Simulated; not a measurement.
# Pt2, a composed functional: a self-consistent calculation at fixed positions

Program: an electronic-structure code (development build), plane waves with its own PAW datasets. The cell is a known structure type with other elements put in, then strained and with its atoms displaced. It was generated, and needn't be a real material.

## Input

Lengths are in Å, energies in eV and positions fractional. Keys for the starting density, mixing and convergence are left out.

```yaml
crystal:
  lattice:
    - [2.858413, -0.003763, 0.014001]
    - [-1.432465, 2.383161, -0.012757]
    - [0.022108, -0.010496, 4.587133]
  atoms:
    - { symbol: Pt, position: [0.50518, 0.755569, 0.29607] }
    - { symbol: Pt, position: [0.607192, 0.370063, 0.783901] }
kpoints:
  mp_grid: { grid: [7, 7, 4], shift: [0.0, 0.0, 0.0] }
magnetization:
  spin_polarized: false
scf:
  occupations: { method: fermi_dirac }
  lower_state_search: "off"
hamiltonian:
  pseudopotentials: { kind: paw }
  xc: { exchange: { rpw86: 0.38, rpbe: 0.62 }, correlation: lyp }
basis:
  ecutwfc: 420
```

## Result

- Free energy: -25093.6040 eV per cell, -12546.8020 eV per atom (its zero depends on the PAW datasets)
- Energy extrapolated to zero smearing: -25093.5621 eV per cell
- Valence electrons: 36
- k-points at the start of the run: 99
- Spin: not polarised

Electrons near each atom are the smooth valence density's integral over a sphere (radii in Å: Pt 1.40). The spheres may overlap, only waves up to 11 Å⁻¹ are summed, and the values aren't ionic charges.

| Atom | Electrons |
|---|---|
| Pt 1 | 17.09 |
| Pt 2 | 17.09 |

Long-wave Fourier components of the smooth valence density, as its integral over the cell times exp(-iG·r), in electrons:

| h k l | d, Å | Re | Im |
|---|---|---|---|
| 0 0 1 | 4.587 | -1.06 | 0.27 |
| 1 -1 0 | 2.454 | 0.71 | 0.03 |
| 1 0 0 | 2.448 | -15.4 | 5.67 |
| 0 1 0 | 2.381 | -5.44 | 2.27 |
| 0 0 2 | 2.293 | -13.8 | 7.60 |
| 1 -1 1 | 2.173 | 14.3 | -3.04 |
| 1 0 1 | 2.165 | -3.31 | 2.29 |
| 1 0 -1 | 2.154 | 5.03 | -0.51 |
| 1 -1 -1 | 2.154 | -13.8 | -4.17 |
| 0 1 -1 | 2.118 | -12.8 | 1.85 |
| 0 1 1 | 2.109 | 10.6 | -7.99 |
| 1 -1 2 | 1.685 | -0.91 | 0.45 |
| 1 0 2 | 1.679 | 5.70 | -6.57 |
| 1 0 -2 | 1.669 | 8.04 | 1.21 |

This state isn't known to be the ground state.
